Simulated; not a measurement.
# Cu2S2Au2O2, PBEsol: a self-consistent calculation at fixed positions

Program: an electronic-structure code (development build), plane waves with its own PAW datasets. The cell is a known structure type with other elements put in, then strained and with its atoms displaced. It was generated, and needn't be a real material.

## Input

Lengths are in Å, energies in eV and positions fractional. Keys for the starting density, mixing and convergence are left out.

```yaml
crystal:
  lattice:
    - [3.906324, 0.01306, 0.067462]
    - [0.01306, 4.018395, 0.017017]
    - [0.152596, 0.038491, 9.335901]
  atoms:
    - { symbol: Cu, position: [0.726731, 0.275558, 0.491693], spin: 1, spin_axis: [0.5003, -0.11424, 0.85828] }
    - { symbol: Cu, position: [0.252308, 0.77045, 0.504039], spin: 1, spin_axis: [0.98169, 0.03925, 0.18638] }
    - { symbol: S, position: [0.284388, 0.261247, 0.34033] }
    - { symbol: S, position: [0.772764, 0.759434, 0.64733] }
    - { symbol: Au, position: [0.203056, 0.72676, 0.999591] }
    - { symbol: Au, position: [0.782381, 0.2605, 0.982735] }
    - { symbol: O, position: [0.214815, 0.280384, 0.9061] }
    - { symbol: O, position: [0.70774, 0.749905, 0.064745] }
kpoints:
  mp_grid: { grid: [5, 5, 2], shift: [0.5, 0.5, 0.0] }
magnetization:
  noncollinear: true
  spin_orbit: false
scf:
  occupations: { method: fermi_dirac }
hamiltonian:
  pseudopotentials: { kind: paw }
  xc: pbesol
basis:
  ecutwfc: 420
```

## Result

- Free energy: -42073.3247 eV per cell, -5259.1656 eV per atom (its zero depends on the PAW datasets)
- Energy extrapolated to zero smearing: -42073.1740 eV per cell
- Valence electrons: 100
- k-points at the start of the run: 26
- Spin: spinor wavefunctions, with every site's spin moment under 0.01 μB

Electrons near each atom are the smooth valence density's integral over a sphere (radii in Å: Cu 1.40, S 1.32, Au 1.40, O 0.95). The spheres may overlap, only waves up to 11 Å⁻¹ are summed, and the values aren't ionic charges.

| Atom | Electrons |
|---|---|
| Cu 1 | 18.45 |
| Cu 2 | 18.45 |
| S 3 | 5.16 |
| S 4 | 5.20 |
| Au 5 | 18.20 |
| Au 6 | 18.33 |
| O 7 | 5.70 |
| O 8 | 5.61 |

Long-wave Fourier components of the smooth valence density, as its integral over the cell times exp(-iG·r), in electrons:

| h k l | d, Å | Re | Im |
|---|---|---|---|
| 0 0 1 | 9.332 | 2.89 | 2.18 |
| 0 0 2 | 4.666 | 66.0 | 5.05 |
| 0 1 0 | 4.018 | -4.52 | 0.06 |
| 1 0 0 | 3.905 | 3.87 | 0.14 |
| 0 1 1 | 3.702 | -3.91 | 0.11 |
| 0 1 -1 | 3.680 | -2.34 | 0.21 |
| 1 0 1 | 3.646 | 7.84 | 3.04 |
| 1 0 -1 | 3.560 | 9.84 | -1.92 |
| 0 0 3 | 3.111 | -0.21 | 3.54 |
| 0 1 2 | 3.057 | 13.7 | 0.50 |
| 1 0 2 | 3.045 | 10.4 | 2.55 |
| 0 1 -2 | 3.033 | -19.9 | 3.61 |
| 1 0 -2 | 2.946 | -3.84 | 0.24 |
| 1 1 0 | 2.809 | 35.8 | -0.56 |

This state isn't known to be the ground state.
